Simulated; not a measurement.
# N3O6NaCs, RPBE with spin-orbit coupling: a self-consistent calculation at fixed positions

Program: an electronic-structure code (development build), plane waves with its own PAW datasets. The cell is a known structure type with other elements put in, at an estimated volume. It was generated, and needn't be a real material.

## Input

Lengths are in Å, energies in eV and positions fractional. Keys for the starting density, mixing and convergence are left out.

```yaml
crystal:
  lattice:
    - [3.864031, 2.230896, 3.13801]
    - [-3.864031, 2.230896, 3.13801]
    - [0.0, -4.461802, 3.13801]
  atoms:
    - { symbol: "N", position: [0.0395, 0.0897, 0.4851] }
    - { symbol: "N", position: [0.4851, 0.0395, 0.0897] }
    - { symbol: "N", position: [0.0897, 0.4851, 0.0395] }
    - { symbol: O, position: [0.8699, 0.0041, 0.6095] }
    - { symbol: O, position: [0.6095, 0.8699, 0.0041] }
    - { symbol: O, position: [0.0041, 0.6095, 0.8699] }
    - { symbol: Na, position: [0.0194, 0.0193, 0.0194] }
    - { symbol: O, position: [0.2497, 0.0769, 0.5715] }
    - { symbol: O, position: [0.5715, 0.2497, 0.0769] }
    - { symbol: O, position: [0.0769, 0.5715, 0.2497] }
    - { symbol: Cs, position: [0.5553, 0.5552, 0.5553] }
kpoints:
  mp_grid: { grid: [4, 4, 4], shift: [0.5, 0.5, 0.5] }
magnetization:
  noncollinear: true
  spin_orbit: true
scf:
  occupations: { method: fermi_dirac }
hamiltonian:
  pseudopotentials: { kind: paw_fr }
  xc: rpbe
basis:
  ecutwfc: 420
```

## Result

- Free energy: -11738.0568 eV per cell, -1067.0961 eV per atom (its zero depends on the PAW datasets)
- Energy extrapolated to zero smearing: -11737.9510 eV per cell
- Valence electrons: 69
- k-points at the start of the run: 32
- Spin: spinor wavefunctions, with every site's spin moment under 0.01 μB

Electrons near each atom are the smooth valence density's integral over a sphere (radii in Å: N 1.02, O 0.95, Na 1.40, Cs 1.40). The spheres may overlap, only waves up to 11 Å⁻¹ are summed, and the values aren't ionic charges.

| Atom | Electrons |
|---|---|
| N 1 | 6.09 |
| N 2 | 6.09 |
| N 3 | 6.09 |
| O 4 | 5.97 |
| O 5 | 5.97 |
| O 6 | 5.97 |
| Na 7 | 8.34 |
| O 8 | 5.96 |
| O 9 | 5.96 |
| O 10 | 5.96 |
| Cs 11 | 6.73 |

Long-wave Fourier components of the smooth valence density, as its integral over the cell times exp(-iG·r), in electrons:

| h k l | d, Å | Re | Im |
|---|---|---|---|
| 0 0 1 | 5.455 | 10.4 | -0.93 |
| 0 1 0 | 5.455 | 10.4 | -0.93 |
| 1 0 0 | 5.455 | 10.4 | -0.93 |
| 1 -1 0 | 3.864 | 3.32 | -0.90 |
| 0 1 -1 | 3.864 | 3.32 | -0.89 |
| 1 0 -1 | 3.864 | 3.32 | 0.90 |
| 0 1 1 | 3.850 | -2.28 | 5.10 |
| 1 0 1 | 3.850 | -2.28 | 5.09 |
| 1 1 0 | 3.850 | -2.28 | 5.10 |
| 1 -1 1 | 3.153 | -12.9 | 7.79 |
| 1 -1 -1 | 3.153 | -12.9 | -7.79 |
| 1 1 -1 | 3.153 | -12.9 | 7.79 |
| 1 1 1 | 3.138 | -5.27 | 13.2 |
| 0 0 2 | 2.727 | 19.9 | -13.0 |

A later search on this cell and these settings reached a lower state, so the state above isn't the ground state.
